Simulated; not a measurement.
# NH3, a composed functional: a self-consistent calculation at fixed positions

Program: an electronic-structure code (development build), plane waves with its own PAW datasets. The system is an isolated atom, molecule or cluster in a periodic box.

## Input

Lengths are in Å, energies in eV and positions fractional. Keys for the starting density, mixing and convergence are left out.

```yaml
crystal:
  lattice:
    - [13.406083, 0.0, 0.0]
    - [0.0, 13.426713, 0.0]
    - [0.0, 0.0, 12.657406]
  atoms:
    - { symbol: "N", position: [0.505459029, 0.476541338, 0.52782605] }
    - { symbol: H, position: [0.445804909, 0.445119927, 0.509534271] }
    - { symbol: H, position: [0.491144371, 0.554880073, 0.526851719] }
    - { symbol: H, position: [0.554195091, 0.47402863, 0.47217395] }
kpoints:
  mp_grid: { grid: [1, 1, 1], shift: [0, 0, 0] }
magnetization:
  spin_polarized: false
scf:
  occupations: { method: fermi_dirac }
hamiltonian:
  pseudopotentials: { kind: paw }
  xc: { exchange: pbe, correlation: pbe, exx: { coeff: 0.161 } }
basis:
  ecutwfc: 420
```

## Result

- Free energy: -432.3442 eV per cell, -108.0861 eV per atom (its zero depends on the PAW datasets)
- Valence electrons: 8
- k-points at the start of the run: 1
- Spin: not polarised

Electrons near each atom are the smooth valence density's integral over a sphere (radii in Å: N 1.02, H 0.66). The spheres may overlap, only waves up to 11 Å⁻¹ are summed, and the values aren't ionic charges.

| Atom | Electrons |
|---|---|
| N 1 | 5.54 |
| H 2 | 1.14 |
| H 3 | 0.88 |
| H 4 | 1.08 |

Long-wave Fourier components of the smooth valence density, as its integral over the cell times exp(-iG·r), in electrons:

| h k l | d, Å | Re | Im |
|---|---|---|---|
| 0 1 0 | 13.427 | -7.66 | -0.93 |
| 1 0 0 | 13.406 | -7.73 | 0.16 |
| 0 0 1 | 12.657 | -7.66 | 1.03 |
| 1 1 0 | 9.487 | 7.42 | 0.73 |
| 1 -1 0 | 9.487 | 7.40 | -1.06 |
| 0 1 1 | 9.210 | 7.45 | -0.09 |
| 0 1 -1 | 9.210 | 7.23 | 1.88 |
| 1 0 1 | 9.203 | 7.41 | -1.15 |
| 1 0 -1 | 9.203 | 7.40 | 0.86 |
| 1 1 1 | 7.591 | -7.22 | 0.26 |
| 1 1 -1 | 7.591 | -7.00 | -1.66 |
| 1 -1 1 | 7.591 | -6.99 | 1.97 |
| 1 -1 -1 | 7.591 | -7.19 | 0.04 |
| 0 2 0 | 6.713 | 6.74 | 1.72 |

This state isn't known to be the ground state.
